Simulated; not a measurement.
# Cs4O4Au4, a composed functional: a self-consistent calculation at fixed positions

Program: an electronic-structure code (development build), plane waves with its own PAW datasets. The cell matches entry 1510102 of the Crystallography Open Database, at 1.018 times its volume per atom.

## Input

Lengths are in Å, energies in eV and positions fractional. Keys for the starting density, mixing and convergence are left out.

```yaml
crystal:
  lattice:
    - [0.0, 0.0, 6.207722]
    - [5.111058, -5.111058, 3.103861]
    - [5.111058, 5.111058, -3.103861]
  atoms:
    - { symbol: Cs, position: [0.75, 0.184, 0.184] }
    - { symbol: Cs, position: [0.066, 0.184, 0.816] }
    - { symbol: Cs, position: [0.75, 0.816, 0.816] }
    - { symbol: Cs, position: [0.434, 0.816, 0.184] }
    - { symbol: O, position: [0.25, 0.186, 0.186] }
    - { symbol: O, position: [0.564, 0.186, 0.814] }
    - { symbol: O, position: [0.25, 0.814, 0.814] }
    - { symbol: O, position: [0.936, 0.814, 0.186] }
    - { symbol: Au, position: [0.397, 0.206, 0.5] }
    - { symbol: Au, position: [0.397, 0.5, 0.794] }
    - { symbol: Au, position: [0.103, 0.794, 0.5] }
    - { symbol: Au, position: [0.103, 0.5, 0.206] }
kpoints:
  mp_grid: { grid: [4, 3, 3], shift: [0.0, 0.5, 0.5] }
magnetization:
  spin_polarized: false
scf:
  occupations: { method: fermi_dirac }
  lower_state_search: "off"
hamiltonian:
  pseudopotentials: { kind: paw }
  xc: { exchange: r2scan, correlation: pbesol }
basis:
  ecutwfc: 500
```

## Result

- Free energy: -77771.1079 eV per cell, -6480.9257 eV per atom (its zero depends on the PAW datasets)
- Energy extrapolated to zero smearing: -77771.1079 eV per cell
- Valence electrons: 136
- k-points at the start of the run: 14
- Spin: not polarised

Electrons near each atom are the smooth valence density's integral over a sphere (radii in Å: Cs 1.40, O 0.95, Au 1.40). The spheres may overlap, only waves up to 11 Å⁻¹ are summed, and the values aren't ionic charges.

| Atom | Electrons |
|---|---|
| Cs 1 | 6.74 |
| Cs 2 | 6.74 |
| Cs 3 | 6.74 |
| Cs 4 | 6.74 |
| O 5 | 5.54 |
| O 6 | 5.54 |
| O 7 | 5.54 |
| O 8 | 5.54 |
| Au 9 | 17.69 |
| Au 10 | 17.69 |
| Au 11 | 17.69 |
| Au 12 | 17.69 |

Long-wave Fourier components of the smooth valence density, as the integral over the cell of the density times exp(-iG·r), in electrons:

| h k l | d, Å | Re | Im |
|---|---|---|---|
| 0 0 1 | 7.228 | -4.37 | 0.00 |
| 0 1 0 | 7.228 | -4.37 | 0.00 |
| 1 0 0 | 5.306 | 0.00 | -38.5 |
| 1 0 -1 | 5.306 | 0.00 | 38.5 |
| 1 1 0 | 5.306 | 0.00 | 38.5 |
| 1 1 -1 | 5.306 | 0.00 | -38.5 |
| 0 1 1 | 5.111 | -10.2 | 0.00 |
| 0 1 -1 | 5.111 | -10.2 | 0.00 |
| 1 0 1 | 3.681 | 0.00 | -10.7 |
| 1 0 -2 | 3.681 | 0.00 | 10.7 |
| 1 1 1 | 3.681 | 0.00 | 10.7 |
| 1 1 -2 | 3.681 | 0.00 | -10.7 |
| 1 2 0 | 3.681 | 0.00 | 10.7 |
| 1 2 -1 | 3.681 | 0.00 | -10.7 |

This state isn't known to be the ground state.
